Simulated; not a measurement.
# Pb2, PBE: a self-consistent calculation at fixed positions

Program: an electronic-structure code (development build), plane waves with its own PAW datasets. The cell is a known structure type with other elements put in, at an estimated volume. It was generated, and needn't be a real material.

## Input

Lengths are in Å, energies in eV and positions fractional. Keys for the starting density, mixing and convergence are left out.

```yaml
crystal:
  lattice:
    - [0.0, 2.996842, 2.996842]
    - [2.996842, 0.0, 2.996842]
    - [2.996842, 2.996842, 0.0]
  atoms:
    - { symbol: Pb, position: [0.0, 0.0, 0.0] }
    - { symbol: Pb, position: [0.25, 0.25, 0.25] }
kpoints:
  mp_grid: { grid: [5, 5, 5], shift: [0.0, 0.0, 0.0] }
magnetization:
  spin_polarized: false
scf:
  occupations: { method: methfessel_paxton, width: 0.0273 }
  lower_state_search: "off"
hamiltonian:
  pseudopotentials: { kind: paw }
  xc: pbe
basis:
  ecutwfc: 420
```

## Result

- Free energy: -23809.4734 eV per cell, -11904.7367 eV per atom (its zero depends on the PAW datasets)
- Energy extrapolated to zero smearing: -23809.4732 eV per cell
- Valence electrons: 28
- k-points at the start of the run: 10
- Spin: not polarised

Electrons near each atom are the smooth valence density's integral over a sphere (radii in Å: Pb 1.40). The spheres may overlap, only waves up to 11 Å⁻¹ are summed, and the values aren't ionic charges.

| Atom | Electrons |
|---|---|
| Pb 1 | 12.57 |
| Pb 2 | 12.57 |

Long-wave Fourier components of the smooth valence density, as its integral over the cell times exp(-iG·r), in electrons:

| h k l | d, Å | Re | Im |
|---|---|---|---|
| 0 1 0 | 3.461 | 8.61 | -8.61 |
| 1 0 0 | 3.461 | 8.61 | -8.61 |
| 0 0 1 | 3.461 | 8.61 | -8.61 |
| 1 1 1 | 3.461 | 8.61 | 8.61 |
| 0 1 -1 | 2.119 | 9.34 | 0.00 |
| 1 0 -1 | 2.119 | 9.34 | 0.00 |
| 1 1 2 | 2.119 | 9.34 | 0.00 |
| 1 2 1 | 2.119 | 9.34 | 0.00 |
| 1 -1 0 | 2.119 | 9.34 | 0.00 |
| 2 1 1 | 2.119 | 9.34 | 0.00 |
| 0 2 1 | 1.807 | 3.44 | 3.44 |
| 1 2 0 | 1.807 | 3.44 | 3.44 |
| 2 0 1 | 1.807 | 3.44 | 3.44 |
| 2 1 0 | 1.807 | 3.44 | 3.44 |

This state isn't known to be the ground state.
